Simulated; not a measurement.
# NbF6Li2, PBE: a self-consistent calculation at fixed positions

Program: an electronic-structure code (development build), plane waves with its own PAW datasets. The cell is disordered. It was generated, and needn't be a real material.

## Input

Lengths are in Å, energies in eV and positions fractional. Keys for the starting density, mixing and convergence are left out.

```yaml
crystal:
  lattice:
    - [4.891993, 0.074241, -0.204757]
    - [-0.418882, 5.070503, -1.01453]
    - [-0.436342, 0.018616, 4.416899]
  atoms:
    - { symbol: Nb, position: [0.003442, 0.040405, 0.439135] }
    - { symbol: F, position: [0.301218, 0.630409, 0.774771] }
    - { symbol: F, position: [0.9152, 0.452452, 0.808772] }
    - { symbol: F, position: [0.710329, 0.638923, 0.078201] }
    - { symbol: F, position: [0.9375, 0.800775, 0.878003] }
    - { symbol: F, position: [0.243356, 0.345566, 0.936485] }
    - { symbol: F, position: [0.985153, 0.466043, 0.229241] }
    - { symbol: Li, position: [0.53056, 0.404939, 0.406975] }
    - { symbol: Li, position: [0.552, 0.031687, 0.868771] }
kpoints:
  mp_grid: { grid: [4, 4, 4], shift: [0.0, 0.5, 0.5] }
magnetization:
  spin_polarized: false
scf:
  occupations: { method: fermi_dirac }
  lower_state_search: "off"
hamiltonian:
  pseudopotentials: { kind: paw }
  xc: pbe
basis:
  ecutwfc: 420
```

## Result

- Free energy: -9797.2498 eV per cell, -1088.5833 eV per atom (its zero depends on the PAW datasets)
- Energy extrapolated to zero smearing: -9797.1264 eV per cell
- Valence electrons: 61
- k-points at the start of the run: 32
- Spin: not polarised

Electrons near each atom are the smooth valence density's integral over a sphere (radii in Å: Nb 1.40, F 0.96, Li 1.40). The spheres may overlap, only waves up to 11 Å⁻¹ are summed, and the values aren't ionic charges.

| Atom | Electrons |
|---|---|
| Nb 1 | 10.65 |
| F 2 | 6.60 |
| F 3 | 6.65 |
| F 4 | 6.64 |
| F 5 | 6.64 |
| F 6 | 6.62 |
| F 7 | 6.62 |
| Li 8 | 2.52 |
| Li 9 | 2.52 |

Long-wave Fourier components of the smooth valence density, as its integral over the cell times exp(-iG·r), in electrons:

| h k l | d, Å | Re | Im |
|---|---|---|---|
| 0 1 0 | 5.082 | -12.8 | 2.98 |
| 1 0 0 | 4.831 | 19.4 | 0.92 |
| 0 0 1 | 4.312 | 11.0 | 6.69 |
| 1 -1 0 | 3.661 | 6.62 | 1.86 |
| 0 1 -1 | 3.654 | -7.94 | 8.19 |
| 1 0 -1 | 3.494 | -8.11 | 3.23 |
| 1 1 0 | 3.361 | -5.35 | 0.09 |
| 1 1 -1 | 3.015 | -8.86 | 1.28 |
| 0 1 1 | 3.014 | -15.7 | 3.51 |
| 1 0 1 | 2.997 | 4.70 | 0.30 |
| 1 -1 1 | 2.823 | -2.61 | -6.28 |
| 1 -1 -1 | 2.760 | 2.57 | 2.77 |
| 0 2 0 | 2.541 | 8.58 | 0.83 |
| 2 0 0 | 2.416 | 5.39 | 6.75 |

This state isn't known to be the ground state.
